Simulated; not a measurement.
# P2F2Zn2Sb2, PBE: a self-consistent calculation at fixed positions

Program: an electronic-structure code (development build), plane waves with its own PAW datasets. The cell is a known structure type with other elements put in, then strained and with its atoms displaced. It was generated, and needn't be a real material.

## Input

Lengths are in Å, energies in eV and positions fractional. Keys for the starting density, mixing and convergence are left out.

```yaml
crystal:
  lattice:
    - [4.043568, 0.02012, -0.010529]
    - [0.02012, 4.142802, 0.000117]
    - [-0.023198, 0.000258, 9.056931]
  atoms:
    - { symbol: P, position: [0.748878, 0.75133, 0.350421] }
    - { symbol: P, position: [0.240985, 0.244021, 0.643718] }
    - { symbol: F, position: [0.237595, 0.745437, 0.499118] }
    - { symbol: F, position: [0.769217, 0.247116, 0.494618] }
    - { symbol: Zn, position: [0.253882, 0.745403, 0.999048] }
    - { symbol: Zn, position: [0.75512, 0.258746, 0.003235] }
    - { symbol: Sb, position: [0.23746, 0.246457, 0.166524] }
    - { symbol: Sb, position: [0.738333, 0.742763, 0.832471] }
kpoints:
  mp_grid: { grid: [5, 4, 2], shift: [0.0, 0.5, 0.5] }
magnetization:
  spin_polarized: false
scf:
  occupations: { method: fermi_dirac }
  lower_state_search: "off"
hamiltonian:
  pseudopotentials: { kind: paw }
  xc: pbe
basis:
  ecutwfc: 420
```

## Result

- Free energy: -22727.7431 eV per cell, -2840.9679 eV per atom (its zero depends on the PAW datasets)
- Energy extrapolated to zero smearing: -22727.6558 eV per cell
- Valence electrons: 78
- k-points at the start of the run: 20
- Spin: not polarised

Electrons near each atom are the smooth valence density's integral over a sphere (radii in Å: P 1.39, F 0.96, Zn 1.40, Sb 1.40). The spheres may overlap, only waves up to 11 Å⁻¹ are summed, and the values aren't ionic charges.

| Atom | Electrons |
|---|---|
| P 1 | 3.66 |
| P 2 | 3.65 |
| F 3 | 6.55 |
| F 4 | 6.56 |
| Zn 5 | 11.57 |
| Zn 6 | 11.58 |
| Sb 7 | 13.27 |
| Sb 8 | 13.25 |

Long-wave Fourier components of the smooth valence density, as its integral over the cell times exp(-iG·r), in electrons:

| h k l | d, Å | Re | Im |
|---|---|---|---|
| 0 0 1 | 9.057 | 17.7 | -0.48 |
| 0 0 2 | 4.528 | 19.3 | 0.07 |
| 0 1 0 | 4.143 | -1.01 | 0.00 |
| 1 0 0 | 4.043 | 1.47 | -0.01 |
| 0 1 1 | 3.767 | -15.5 | -0.54 |
| 0 1 -1 | 3.767 | 13.7 | 0.57 |
| 1 0 -1 | 3.699 | 12.6 | 1.31 |
| 1 0 1 | 3.685 | -14.8 | -1.24 |
| 0 1 2 | 3.057 | -19.5 | -0.74 |
| 0 1 -2 | 3.057 | 18.1 | 0.37 |
| 1 0 -2 | 3.024 | 19.3 | 0.97 |
| 0 0 3 | 3.019 | -8.77 | -1.00 |
| 1 0 2 | 3.008 | -17.1 | -1.48 |
| 1 1 0 | 2.908 | 7.05 | -2.70 |

This state isn't known to be the ground state.
